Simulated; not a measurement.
# Pr3BeO, r2SCAN: a self-consistent calculation at fixed positions

Program: an electronic-structure code (development build), plane waves with its own PAW datasets. The cell is a known structure type with other elements put in, at an estimated volume. It was generated, and needn't be a real material.

## Input

Lengths are in Å, energies in eV and positions fractional. Keys for the starting density, mixing and convergence are left out.

```yaml
crystal:
  lattice:
    - [4.773176, 0.0, 0.0]
    - [0.0, 4.773176, 0.0]
    - [0.0, 0.0, 4.773176]
  atoms:
    - { symbol: Pr, position: [0.0, 0.5, 0.5] }
    - { symbol: Pr, position: [0.5, 0.0, 0.5] }
    - { symbol: Pr, position: [0.5, 0.5, 0.0] }
    - { symbol: Be, position: [0.0, 0.0, 0.0] }
    - { symbol: O, position: [0.5, 0.5, 0.5] }
kpoints:
  mp_grid: { grid: [4, 4, 4], shift: [0.5, 0.5, 0.5] }
magnetization:
  spin_polarized: false
scf:
  occupations: { method: gaussian, width: 0.1362 }
  lower_state_search: standard
hamiltonian:
  pseudopotentials: { kind: paw }
  xc: r2scan
basis:
  ecutwfc: 500
```

## Result

- Free energy: -21507.0857 eV per cell, -4301.4171 eV per atom (its zero depends on the PAW datasets)
- Energy extrapolated to zero smearing: -21507.0157 eV per cell
- Valence electrons: 47
- k-points at the start of the run: 4
- Spin: not polarised

Electrons near each atom are the smooth valence density's integral over a sphere (radii in Å: Pr 1.40, Be 1.31, O 0.95). The spheres may overlap, only waves up to 11 Å⁻¹ are summed, and the values aren't ionic charges.

| Atom | Electrons |
|---|---|
| Pr 1 | 10.54 |
| Pr 2 | 10.54 |
| Pr 3 | 10.54 |
| Be 4 | 1.40 |
| O 5 | 5.80 |

Long-wave Fourier components of the smooth valence density, as its integral over the cell times exp(-iG·r), in electrons:

| h k l | d, Å | Re | Im |
|---|---|---|---|
| 0 0 1 | 4.773 | -12.9 | 0.00 |
| 0 1 0 | 4.773 | -12.9 | 0.00 |
| 1 0 0 | 4.773 | -12.9 | 0.00 |
| 0 1 1 | 3.375 | -1.02 | 0.00 |
| 0 1 -1 | 3.375 | -1.02 | 0.00 |
| 1 0 1 | 3.375 | -1.02 | 0.00 |
| 1 0 -1 | 3.375 | -1.02 | 0.00 |
| 1 1 0 | 3.375 | -1.02 | 0.00 |
| 1 -1 0 | 3.375 | -1.02 | 0.00 |
| 1 1 1 | 2.756 | 10.7 | 0.00 |
| 1 1 -1 | 2.756 | 10.7 | 0.00 |
| 1 -1 1 | 2.756 | 10.7 | 0.00 |
| 1 -1 -1 | 2.756 | 10.7 | 0.00 |
| 0 0 2 | 2.387 | 15.1 | 0.00 |

This state isn't known to be the ground state.
